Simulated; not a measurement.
# Cu2Br6Cs2, PBE: a self-consistent calculation at fixed positions

Program: an electronic-structure code (development build), plane waves with its own PAW datasets. The cell is disordered. It was generated, and needn't be a real material.

## Input

Lengths are in Å, energies in eV and positions fractional. Keys for the starting density, mixing and convergence are left out.

```yaml
crystal:
  lattice:
    - [7.277455, -0.092556, -0.119408]
    - [0.13463, 8.294675, 0.037785]
    - [0.743324, -2.008142, 5.818658]
  atoms:
    - { symbol: Cu, position: [0.713945, 0.371831, 0.747214] }
    - { symbol: Cu, position: [0.607059, 0.801981, 0.601336] }
    - { symbol: Br, position: [0.34914, 0.33023, 0.940611] }
    - { symbol: Br, position: [0.24932, 0.966477, 0.790384] }
    - { symbol: Br, position: [0.323669, 0.667199, 0.228999] }
    - { symbol: Br, position: [0.103122, 0.41604, 0.675812] }
    - { symbol: Br, position: [0.857671, 0.231177, 0.090169] }
    - { symbol: Br, position: [0.950583, 0.071072, 0.615017] }
    - { symbol: Cs, position: [0.421713, 0.110581, 0.330837] }
    - { symbol: Cs, position: [0.893774, 0.78255, 0.061039] }
kpoints:
  mp_grid: { grid: [3, 3, 3], shift: [0.0, 0.5, 0.0] }
magnetization:
  spin_polarized: false
scf:
  occupations: { method: fermi_dirac }
  lower_state_search: "off"
hamiltonian:
  pseudopotentials: { kind: paw }
  xc: pbe
basis:
  ecutwfc: 420
```

## Result

- Free energy: -41292.2123 eV per cell, -4129.2212 eV per atom (its zero depends on the PAW datasets)
- Energy extrapolated to zero smearing: -41292.0666 eV per cell
- Valence electrons: 98
- k-points at the start of the run: 14
- Spin: not polarised

Electrons near each atom are the smooth valence density's integral over a sphere (radii in Å: Cu 1.40, Br 1.40, Cs 1.40). The spheres may overlap, only waves up to 11 Å⁻¹ are summed, and the values aren't ionic charges.

| Atom | Electrons |
|---|---|
| Cu 1 | 17.89 |
| Cu 2 | 17.86 |
| Br 3 | 5.92 |
| Br 4 | 5.98 |
| Br 5 | 5.95 |
| Br 6 | 6.01 |
| Br 7 | 5.98 |
| Br 8 | 5.98 |
| Cs 9 | 6.71 |
| Cs 10 | 6.70 |

Long-wave Fourier components of the smooth valence density, as its integral over the cell times exp(-iG·r), in electrons:

| h k l | d, Å | Re | Im |
|---|---|---|---|
| 0 1 0 | 7.860 | 1.39 | -4.14 |
| 1 0 0 | 7.230 | -10.5 | 16.2 |
| 0 0 1 | 5.840 | -6.21 | 27.2 |
| 0 1 -1 | 5.628 | -15.8 | -2.70 |
| 1 1 0 | 5.431 | 0.42 | -14.5 |
| 1 -1 0 | 5.218 | -2.28 | 3.35 |
| 1 0 1 | 4.824 | -6.62 | -9.00 |
| 1 -1 1 | 4.630 | 3.00 | -15.7 |
| 1 0 -1 | 4.306 | 28.7 | -2.96 |
| 1 1 -1 | 4.273 | -5.65 | 8.28 |
| 0 1 1 | 4.101 | -0.19 | -17.7 |
| 0 2 0 | 3.930 | -16.6 | 24.1 |
| 0 2 -1 | 3.887 | 31.3 | -4.49 |
| 1 1 1 | 3.735 | 28.3 | 14.3 |

This state isn't known to be the ground state.
